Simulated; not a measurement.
# MnF3Cs, PBE with spin-orbit coupling: a self-consistent calculation at fixed positions

Program: an electronic-structure code (development build), plane waves with its own PAW datasets. The cell is a known structure type with other elements put in, then strained and with its atoms displaced. It was generated, and needn't be a real material.

## Input

Lengths are in Å, energies in eV and positions fractional. Keys for the starting density, mixing and convergence are left out.

```yaml
crystal:
  lattice:
    - [4.217056, 0.049874, -0.218622]
    - [0.049874, 4.121446, -0.017568]
    - [-0.218622, -0.017568, 4.0485]
  atoms:
    - { symbol: Mn, position: [0.479444, 0.544335, 0.471189], spin: 4.5, spin_axis: [-0.05392, -0.00433, 0.99854] }
    - { symbol: F, position: [0.041187, 0.516448, 0.457827] }
    - { symbol: F, position: [0.511002, 0.98088, 0.504448] }
    - { symbol: F, position: [0.518256, 0.518355, 0.985049] }
    - { symbol: Cs, position: [0.972484, 0.003544, 0.966172] }
kpoints:
  mp_grid: { grid: [4, 5, 5], shift: [0.0, 0.5, 0.5] }
magnetization:
  noncollinear: true
  spin_orbit: true
scf:
  occupations: { method: fermi_dirac }
hamiltonian:
  pseudopotentials: { kind: paw_fr }
  xc: pbe
basis:
  ecutwfc: 420
```

## Result

- Free energy: -12001.8904 eV per cell, -2400.3781 eV per atom (its zero depends on the PAW datasets)
- Energy extrapolated to zero smearing: -12001.8902 eV per cell
- Valence electrons: 45
- k-points at the start of the run: 100
- Spin: spinor wavefunctions
- Total spin moment of the cell: about (-0.3, 0.0, 5.0) μB

Electrons near each atom are the smooth valence density's integral over a sphere (radii in Å: Mn 1.40, F 0.96, Cs 1.40). The spheres may overlap, only waves up to 11 Å⁻¹ are summed, and the values aren't ionic charges. The spin moments are the program's own, under a smooth weight round each atom that overlaps its neighbours', so an atom can show some of a neighbour's spin and they needn't add up to the total.

| Atom | Electrons | Spin moment (x, y, z), μB |
|---|---|---|
| Mn 1 | 14.96 | -0.23, -0.02, 4.21 |
| F 2 | 6.77 | -0.02, 0.00, 0.44 |
| F 3 | 6.80 | -0.03, 0.00, 0.50 |
| F 4 | 6.76 | -0.02, 0.00, 0.41 |
| Cs 5 | 6.79 | 0.00, 0.00, 0.01 |

Long-wave Fourier components of the smooth valence density, as its integral over the cell times exp(-iG·r), in electrons:

| h k l | d, Å | Re | Im |
|---|---|---|---|
| 1 0 0 | 4.198 | -13.4 | -1.16 |
| 0 1 0 | 4.120 | -12.8 | 5.29 |
| 0 0 1 | 4.032 | -13.0 | -2.00 |
| 1 0 -1 | 3.074 | 8.91 | 3.06 |
| 1 1 0 | 2.976 | 7.83 | -0.69 |
| 1 -1 0 | 2.907 | 6.83 | 6.45 |
| 0 1 -1 | 2.892 | 6.20 | -6.77 |
| 0 1 1 | 2.872 | 7.31 | 0.01 |
| 1 0 1 | 2.766 | 6.43 | 3.52 |
| 1 1 -1 | 2.491 | 6.66 | -1.18 |
| 1 -1 -1 | 2.438 | 6.86 | -5.28 |
| 1 1 1 | 2.308 | 6.39 | -0.75 |
| 1 -1 1 | 2.285 | 7.61 | -4.33 |
| 2 0 0 | 2.099 | 20.5 | -1.31 |

This state isn't known to be the ground state.
